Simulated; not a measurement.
# B4Y2C4, PBE: a self-consistent calculation at fixed positions

Program: an electronic-structure code (development build), plane waves with its own PAW datasets. The cell is a known structure type with other elements put in, then strained and with its atoms displaced. It was generated, and needn't be a real material.

## Input

Lengths are in Å, energies in eV and positions fractional. Keys for the starting density, mixing and convergence are left out.

```yaml
crystal:
  lattice:
    - [5.349301, 0.000841, -0.025977]
    - [0.000841, 5.353093, -0.004511]
    - [-0.016944, -0.002943, 3.474499]
  atoms:
    - { symbol: B, position: [0.366627, 0.897429, 0.48839] }
    - { symbol: B, position: [0.111834, 0.386968, 0.46597] }
    - { symbol: B, position: [0.629949, 0.12655, 0.449007] }
    - { symbol: B, position: [0.852508, 0.627168, 0.551945] }
    - { symbol: "Y", position: [0.988478, 0.985295, 0.009889] }
    - { symbol: "Y", position: [0.478795, 0.53744, 0.983758] }
    - { symbol: C, position: [0.179775, 0.634623, 0.480227] }
    - { symbol: C, position: [0.344627, 0.18402, 0.500678] }
    - { symbol: C, position: [0.821752, 0.32934, 0.538351] }
    - { symbol: C, position: [0.633526, 0.855876, 0.492572] }
kpoints:
  mp_grid: { grid: [4, 4, 5], shift: [0.5, 0.5, 0.5] }
magnetization:
  spin_polarized: false
scf:
  occupations: { method: fermi_dirac }
  lower_state_search: "off"
hamiltonian:
  pseudopotentials: { kind: paw }
  xc: pbe
basis:
  ecutwfc: 420
```

## Result

- Free energy: -9326.0437 eV per cell, -932.6044 eV per atom (its zero depends on the PAW datasets)
- Energy extrapolated to zero smearing: -9326.0083 eV per cell
- Valence electrons: 50
- k-points at the start of the run: 40
- Spin: not polarised

Electrons near each atom are the smooth valence density's integral over a sphere (radii in Å: B 1.15, Y 1.40, C 1.06). The spheres may overlap, only waves up to 11 Å⁻¹ are summed, and the values aren't ionic charges.

| Atom | Electrons |
|---|---|
| B 1 | 4.01 |
| B 2 | 4.08 |
| B 3 | 4.17 |
| B 4 | 3.42 |
| Y 5 | 9.01 |
| Y 6 | 9.12 |
| C 7 | 4.35 |
| C 8 | 4.28 |
| C 9 | 4.30 |
| C 10 | 4.51 |

Long-wave Fourier components of the smooth valence density, as its integral over the cell times exp(-iG·r), in electrons:

| h k l | d, Å | Re | Im |
|---|---|---|---|
| 0 1 0 | 5.353 | -0.15 | 1.72 |
| 1 0 0 | 5.349 | -1.23 | -0.50 |
| 1 1 0 | 3.784 | 6.47 | 0.82 |
| 1 -1 0 | 3.783 | 5.53 | 3.07 |
| 0 0 1 | 3.474 | -5.08 | 0.00 |
| 1 0 -1 | 2.927 | 1.89 | 0.14 |
| 0 1 -1 | 2.917 | 0.23 | 3.75 |
| 0 1 1 | 2.912 | 0.24 | 0.88 |
| 1 0 1 | 2.901 | 0.10 | -0.39 |
| 0 2 0 | 2.676 | 5.51 | -1.13 |
| 2 0 0 | 2.675 | 4.69 | 1.69 |
| 1 1 -1 | 2.570 | 11.7 | -0.38 |
| 1 -1 -1 | 2.566 | 12.3 | 0.34 |
| 1 -1 1 | 2.552 | 13.3 | 1.13 |

This state isn't known to be the ground state.
